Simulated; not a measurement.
# WSr2O6Co, revPBE: a self-consistent calculation at fixed positions

Program: an electronic-structure code (development build), plane waves with its own PAW datasets. The cell is strained, with displaced atoms. It was generated, and needn't be a real material.

## Input

Lengths are in Å, energies in eV and positions fractional. Keys for the starting density, mixing and convergence are left out.

```yaml
crystal:
  lattice:
    - [-0.015644, 3.863285, 3.891117]
    - [3.886032, -0.036131, 3.911605]
    - [3.854571, 3.852312, -0.004671]
  atoms:
    - { symbol: W, position: [0.00833, 0.990421, 0.002886] }
    - { symbol: Sr, position: [0.251637, 0.238407, 0.25173] }
    - { symbol: Sr, position: [0.757964, 0.754361, 0.747819] }
    - { symbol: O, position: [0.749698, 0.247109, 0.255481] }
    - { symbol: O, position: [0.258283, 0.737765, 0.251099] }
    - { symbol: O, position: [0.253668, 0.743449, 0.748631] }
    - { symbol: O, position: [0.749102, 0.251649, 0.752422] }
    - { symbol: O, position: [0.245115, 0.251243, 0.746093] }
    - { symbol: O, position: [0.758206, 0.749097, 0.246329] }
    - { symbol: Co, position: [0.493179, 0.513096, 0.494795] }
kpoints:
  mp_grid: { grid: [4, 4, 4], shift: [0.0, 0.5, 0.5] }
magnetization:
  spin_polarized: false
scf:
  occupations: { method: cold, width: 0.1045 }
  lower_state_search: "off"
hamiltonian:
  pseudopotentials: { kind: paw }
  xc: revpbe
basis:
  ecutwfc: 420
```

## Result

- Free energy: -26040.7961 eV per cell, -2604.0796 eV per atom (its zero depends on the PAW datasets)
- Energy extrapolated to zero smearing: -26040.7972 eV per cell
- Valence electrons: 87
- k-points at the start of the run: 32
- Spin: not polarised

Electrons near each atom are the smooth valence density's integral over a sphere (radii in Å: W 1.40, Sr 1.40, O 0.95, Co 1.39). The spheres may overlap, only waves up to 11 Å⁻¹ are summed, and the values aren't ionic charges.

| Atom | Electrons |
|---|---|
| W 1 | 13.38 |
| Sr 2 | 8.05 |
| Sr 3 | 8.06 |
| O 4 | 5.74 |
| O 5 | 5.79 |
| O 6 | 5.78 |
| O 7 | 5.74 |
| O 8 | 5.75 |
| O 9 | 5.78 |
| Co 10 | 17.70 |

Long-wave Fourier components of the smooth valence density, as its integral over the cell times exp(-iG·r), in electrons:

| h k l | d, Å | Re | Im |
|---|---|---|---|
| 0 1 0 | 4.521 | -4.50 | 1.74 |
| 1 0 0 | 4.489 | -4.30 | -1.11 |
| 0 0 1 | 4.472 | -4.93 | -0.63 |
| 1 1 1 | 4.465 | -4.99 | 0.01 |
| 1 1 0 | 3.904 | 21.2 | 0.03 |
| 0 1 1 | 3.878 | 21.1 | -0.31 |
| 1 0 1 | 3.876 | 21.1 | 1.01 |
| 0 1 -1 | 2.759 | 18.2 | -0.49 |
| 1 -1 0 | 2.758 | 18.1 | 1.07 |
| 1 2 1 | 2.757 | 18.1 | -0.73 |
| 1 0 -1 | 2.746 | 18.2 | -0.19 |
| 2 1 1 | 2.741 | 18.1 | -0.12 |
| 1 1 2 | 2.725 | 18.0 | 0.55 |
| 1 2 0 | 2.360 | -7.10 | 1.68 |

This state isn't known to be the ground state.
